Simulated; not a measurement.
# F2Ba2O2Pd, PBE +U: a self-consistent calculation at fixed positions

Program: an electronic-structure code (development build), plane waves with its own PAW datasets. The cell is strained, with displaced atoms. It was generated, and needn't be a real material.

## Input

Lengths are in Å, energies in eV and positions fractional. Keys for the starting density, mixing and convergence are left out.

```yaml
crystal:
  lattice:
    - [0.034357, 4.130534, 0.044543]
    - [4.072613, 0.034357, -0.058845]
    - [2.153312, 2.006881, -7.008423]
  atoms:
    - { symbol: F, position: [0.776507, 0.241077, 0.495539] }
    - { symbol: F, position: [0.216507, 0.734016, 0.514078] }
    - { symbol: Ba, position: [0.381854, 0.304554, 0.274292] }
    - { symbol: Ba, position: [0.660689, 0.677442, 0.71327] }
    - { symbol: O, position: [0.540516, 0.012044, 0.984495] }
    - { symbol: O, position: [0.008461, 0.458362, 0.021435] }
    - { symbol: Pd, position: [0.023459, 0.971659, 0.99236] }
kpoints:
  mp_grid: { grid: [5, 5, 3], shift: [0.5, 0.0, 0.0] }
magnetization:
  spin_polarized: true
scf:
  occupations: { method: fermi_dirac }
hamiltonian:
  pseudopotentials: { kind: paw }
  xc: pbe
  hubbard:
    projectors: all-electron-ortho-atomic
    sites:
      - { species: Pd, l: d, u_eff: 2.97 }
      - { species: O, l: p, u_eff: 6.2 }
    double_counting: amf
basis:
  ecutwfc: 420
```

## Result

- Free energy: -21630.9677 eV per cell, -3090.1382 eV per atom (its zero depends on the PAW datasets)
- Energy extrapolated to zero smearing: -21630.9634 eV per cell
- Valence electrons: 64
- k-points at the start of the run: 38
- Spin: collinear, with every site's spin moment under 0.01 μB

Electrons near each atom are the smooth valence density's integral over a sphere (radii in Å: F 0.96, Ba 1.40, O 0.95, Pd 1.40). The spheres may overlap, only waves up to 11 Å⁻¹ are summed, and the values aren't ionic charges.

| Atom | Electrons |
|---|---|
| F 1 | 6.75 |
| F 2 | 6.74 |
| Ba 3 | 7.44 |
| Ba 4 | 7.48 |
| O 5 | 5.63 |
| O 6 | 5.65 |
| Pd 7 | 17.44 |

Long-wave Fourier components of the smooth valence density, as the integral over the cell of the density times exp(-iG·r), in electrons:

| h k l | d, Å | Re | Im |
|---|---|---|---|
| 0 0 1 | 6.998 | 11.4 | 0.88 |
| 1 0 0 | 3.984 | 9.40 | -0.03 |
| 0 1 1 | 3.940 | 4.30 | 1.71 |
| 1 0 1 | 3.937 | 5.41 | -0.91 |
| 0 1 0 | 3.879 | 9.23 | 0.41 |
| 0 0 2 | 3.499 | 25.8 | -0.49 |
| 1 0 -1 | 3.126 | 15.6 | -1.57 |
| 0 1 2 | 3.112 | 17.6 | 4.53 |
| 1 0 2 | 3.059 | 18.6 | -2.17 |
| 0 1 -1 | 3.024 | 19.6 | -0.82 |
| 1 1 1 | 2.924 | -1.85 | 0.62 |
| 1 -1 0 | 2.874 | -2.52 | -2.02 |
| 1 1 2 | 2.703 | 13.1 | 2.61 |
| 1 1 0 | 2.693 | 10.2 | 2.02 |

This state isn't known to be the ground state.
